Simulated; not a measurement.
# Ho2O2Br2, PBE +U: a self-consistent calculation at fixed positions

Program: an electronic-structure code (development build), plane waves with its own PAW datasets. The cell is a known structure type with other elements put in, at an estimated volume. It was generated, and needn't be a real material.

## Input

Lengths are in Å, energies in eV and positions fractional. Keys for the starting density, mixing and convergence are left out.

```yaml
crystal:
  lattice:
    - [4.045128, 0.0, 0.0]
    - [0.0, 4.045128, 0.0]
    - [0.0, 0.0, 6.859988]
  atoms:
    - { symbol: Ho, position: [0.0, 0.5, 0.17], spin: 4, spin_axis: [0.0, 0.0, 1.0] }
    - { symbol: Ho, position: [0.5, 0.0, 0.83], spin: -4, spin_axis: [0.0, 0.0, 1.0] }
    - { symbol: O, position: [0.0, 0.0, 0.0] }
    - { symbol: O, position: [0.5, 0.5, 0.0] }
    - { symbol: Br, position: [0.0, 0.5, 0.63] }
    - { symbol: Br, position: [0.5, 0.0, 0.37] }
kpoints:
  mp_grid: { grid: [5, 5, 3], shift: [0.5, 0.5, 0.0] }
magnetization:
  noncollinear: true
  spin_orbit: false
scf:
  occupations: { method: fermi_dirac }
hamiltonian:
  pseudopotentials: { kind: paw }
  xc: pbe
  hubbard:
    sites: [{ species: Ho, l: f, u_eff: 4.78 }]
    projectors: all-electron-ortho-atomic
basis:
  ecutwfc: 420
```

## Result

- Free energy: -29350.2121 eV per cell, -4891.7020 eV per atom (its zero depends on the PAW datasets)
- Energy extrapolated to zero smearing: -29350.2121 eV per cell
- Valence electrons: 68
- k-points at the start of the run: 75 (the crystal's symmetry wasn't imposed)
- Spin: spinor wavefunctions
- Total spin moment of the cell: about (0.0, 0.0, 0.0) μB

Electrons near each atom are the smooth valence density's integral over a sphere (radii in Å: Ho 1.40, O 0.95, Br 1.40). The spheres may overlap, only waves up to 11 Å⁻¹ are summed, and the values aren't ionic charges. The spin moments are the program's own, under a smooth weight round each atom that overlaps its neighbours', so an atom can show some of a neighbour's spin and they needn't add up to the total.

| Atom | Electrons | Spin moment (x, y, z), μB |
|---|---|---|
| Ho 1 | 18.72 | 0.00, 0.00, 3.86 |
| Ho 2 | 18.72 | 0.00, 0.00, -3.86 |
| O 3 | 5.69 | 0.00, 0.00, 0.00 |
| O 4 | 5.69 | 0.00, 0.00, 0.00 |
| Br 5 | 6.17 | 0.00, 0.00, 0.00 |
| Br 6 | 6.17 | 0.00, 0.00, 0.00 |

Eigenvalues of the Hubbard occupation matrices (spin and orbital together):

- Ho 1 4f: 0.01 0.01 0.01 0.02 1.00 1.00 1.00 1.00 1.00 1.00 1.00 1.00 1.00 1.00
- Ho 2 4f: 0.01 0.01 0.01 0.02 1.00 1.00 1.00 1.00 1.00 1.00 1.00 1.00 1.00 1.00

Long-wave Fourier components of the smooth valence density, as its integral over the cell times exp(-iG·r), in electrons:

| h k l | d, Å | Re | Im |
|---|---|---|---|
| 0 0 1 | 6.860 | 21.5 | 0.00 |
| 0 1 1 | 3.484 | 0.00 | 20.3 |
| 0 1 -1 | 3.484 | 0.00 | -20.3 |
| 1 0 1 | 3.484 | 0.00 | -20.3 |
| 1 0 -1 | 3.484 | 0.00 | 20.3 |
| 0 0 2 | 3.430 | -6.12 | 0.00 |
| 1 1 0 | 2.860 | -22.3 | 0.00 |
| 1 -1 0 | 2.860 | -22.3 | 0.00 |
| 1 1 1 | 2.640 | -0.41 | 0.00 |
| 1 1 -1 | 2.640 | -0.40 | 0.00 |
| 1 -1 1 | 2.640 | -0.41 | 0.00 |
| 1 -1 -1 | 2.640 | -0.41 | 0.00 |
| 0 1 2 | 2.616 | 0.00 | 24.7 |
| 0 1 -2 | 2.616 | 0.00 | -24.7 |

This state isn't known to be the ground state. An open f shell has many self-consistent states, and a run often ends in a higher one.
